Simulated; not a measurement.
# MnBr2, PBE: a self-consistent calculation at fixed positions

Program: an electronic-structure code (development build), plane waves with its own PAW datasets. The cell matches entry 9009109 of the Crystallography Open Database, at 1.011 times its volume per atom.

## Input

Lengths are in Å, energies in eV and positions fractional. Keys for the starting density, mixing and convergence are left out.

```yaml
crystal:
  lattice:
    - [3.833802, 0.0, 0.0]
    - [-1.916901, 3.320173, 0.0]
    - [0.0, 0.0, 6.212365]
  atoms:
    - { symbol: Mn, position: [0.0, 0.0, 0.0] }
    - { symbol: Br, position: [0.33333, 0.66667, 0.25] }
    - { symbol: Br, position: [0.66667, 0.33333, 0.75] }
kpoints:
  mp_grid: { grid: [5, 5, 3], shift: [0.0, 0.0, 0.5] }
magnetization:
  spin_polarized: false
scf:
  occupations: { method: fermi_dirac }
  lower_state_search: "off"
hamiltonian:
  pseudopotentials: { kind: paw }
  xc: pbe
basis:
  ecutwfc: 420
```

## Result

- Free energy: -9464.9855 eV per cell, -3154.9952 eV per atom (its zero depends on the PAW datasets)
- Energy extrapolated to zero smearing: -9464.8713 eV per cell
- Valence electrons: 29
- k-points at the start of the run: 12
- Spin: not polarised

Electrons near each atom are the smooth valence density's integral over a sphere (radii in Å: Mn 1.40, Br 1.40). The spheres may overlap, only waves up to 11 Å⁻¹ are summed, and the values aren't ionic charges.

| Atom | Electrons |
|---|---|
| Mn 1 | 13.98 |
| Br 2 | 6.02 |
| Br 3 | 6.02 |

Long-wave Fourier components of the smooth valence density, as its integral over the cell times exp(-iG·r), in electrons:

| h k l | d, Å | Re | Im |
|---|---|---|---|
| 0 0 1 | 6.212 | 13.5 | 0.00 |
| 0 1 0 | 3.320 | 7.61 | 0.00 |
| 1 0 0 | 3.320 | 7.61 | 0.00 |
| 1 -1 0 | 3.320 | 7.61 | 0.00 |
| 0 0 2 | 3.106 | 4.57 | 0.00 |
| 0 1 1 | 2.928 | 14.8 | 0.00 |
| 0 1 -1 | 2.928 | 5.52 | 0.00 |
| 1 0 1 | 2.928 | 5.52 | 0.00 |
| 1 0 -1 | 2.928 | 14.8 | 0.00 |
| 1 -1 1 | 2.928 | 14.8 | 0.00 |
| 1 -1 -1 | 2.928 | 5.52 | 0.00 |
| 0 1 2 | 2.268 | 9.80 | 0.00 |
| 0 1 -2 | 2.268 | 9.81 | 0.00 |
| 1 0 2 | 2.268 | 9.81 | 0.00 |

This state isn't known to be the ground state.
